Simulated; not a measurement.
# Gd2I4, PBE with spin-orbit coupling: a self-consistent calculation at fixed positions

Program: an electronic-structure code (development build), plane waves with its own PAW datasets. The cell is a known structure type with other elements put in, at an estimated volume. It was generated, and needn't be a real material.

## Input

Lengths are in Å, energies in eV and positions fractional. Keys for the starting density, mixing and convergence are left out.

```yaml
crystal:
  lattice:
    - [0.0, 9.920578, 0.0]
    - [5.727648, 0.0, 0.0]
    - [0.0, 0.0, 4.110857]
  atoms:
    - { symbol: Gd, position: [0.0, 0.0, 0.0], spin: 7, spin_axis: [0.0, 0.0, 1.0] }
    - { symbol: Gd, position: [0.5, 0.5, 0.0], spin: -7, spin_axis: [0.0, 0.0, 1.0] }
    - { symbol: I, position: [0.33335, 0.99995, 0.5] }
    - { symbol: I, position: [0.83335, 0.49995, 0.5] }
    - { symbol: I, position: [0.16665, 0.49995, 0.5] }
    - { symbol: I, position: [0.66665, 0.99995, 0.5] }
kpoints:
  mp_grid: { grid: [2, 3, 5], shift: [0.5, 0.0, 0.0] }
magnetization:
  noncollinear: true
  spin_orbit: true
scf:
  occupations: { method: cold, width: 0.2092 }
hamiltonian:
  pseudopotentials: { kind: paw_fr }
  xc: pbe
basis:
  ecutwfc: 420
```

## Result

- Free energy: -48751.2138 eV per cell, -8125.2023 eV per atom (its zero depends on the PAW datasets)
- Energy extrapolated to zero smearing: -48751.1725 eV per cell
- Valence electrons: 104
- k-points at the start of the run: 6
- Spin: spinor wavefunctions
- Total spin moment of the cell: about (0.0, 0.0, 0.0) μB

Electrons near each atom are the smooth valence density's integral over a sphere (radii in Å: Gd 1.40, I 1.40). The spheres may overlap, only waves up to 11 Å⁻¹ are summed, and the values aren't ionic charges. The spin moments are the program's own, under a smooth weight round each atom that overlaps its neighbours', so an atom can show some of a neighbour's spin and they needn't add up to the total.

| Atom | Electrons | Spin moment (x, y, z), μB |
|---|---|---|
| Gd 1 | 15.54 | 0.00, 0.00, 6.38 |
| Gd 2 | 15.54 | 0.00, 0.00, -6.38 |
| I 3 | 15.10 | 0.00, 0.00, 0.00 |
| I 4 | 15.10 | 0.00, 0.00, 0.00 |
| I 5 | 15.10 | 0.00, 0.00, 0.00 |
| I 6 | 15.10 | 0.00, 0.00, 0.00 |

Long-wave Fourier components of the smooth valence density, as the integral over the cell of the density times exp(-iG·r), in electrons:

| h k l | d, Å | Re | Im |
|---|---|---|---|
| 2 0 0 | 4.960 | 0.53 | 0.00 |
| 1 1 0 | 4.960 | 0.51 | -0.01 |
| 1 -1 0 | 4.960 | 0.51 | 0.01 |
| 0 0 1 | 4.111 | -25.3 | 0.00 |
| 2 0 1 | 3.165 | 42.7 | 0.00 |
| 2 0 -1 | 3.165 | 42.7 | 0.00 |
| 1 1 1 | 3.165 | 42.7 | 0.01 |
| 1 1 -1 | 3.165 | 42.7 | 0.01 |
| 1 -1 1 | 3.165 | 42.7 | -0.01 |
| 1 -1 -1 | 3.165 | 42.7 | -0.01 |
| 3 1 0 | 2.864 | 59.2 | 0.01 |
| 3 -1 0 | 2.864 | 59.2 | -0.01 |
| 0 2 0 | 2.864 | 59.2 | 0.02 |
| 4 0 0 | 2.480 | 0.81 | 0.00 |

This state isn't known to be the ground state.
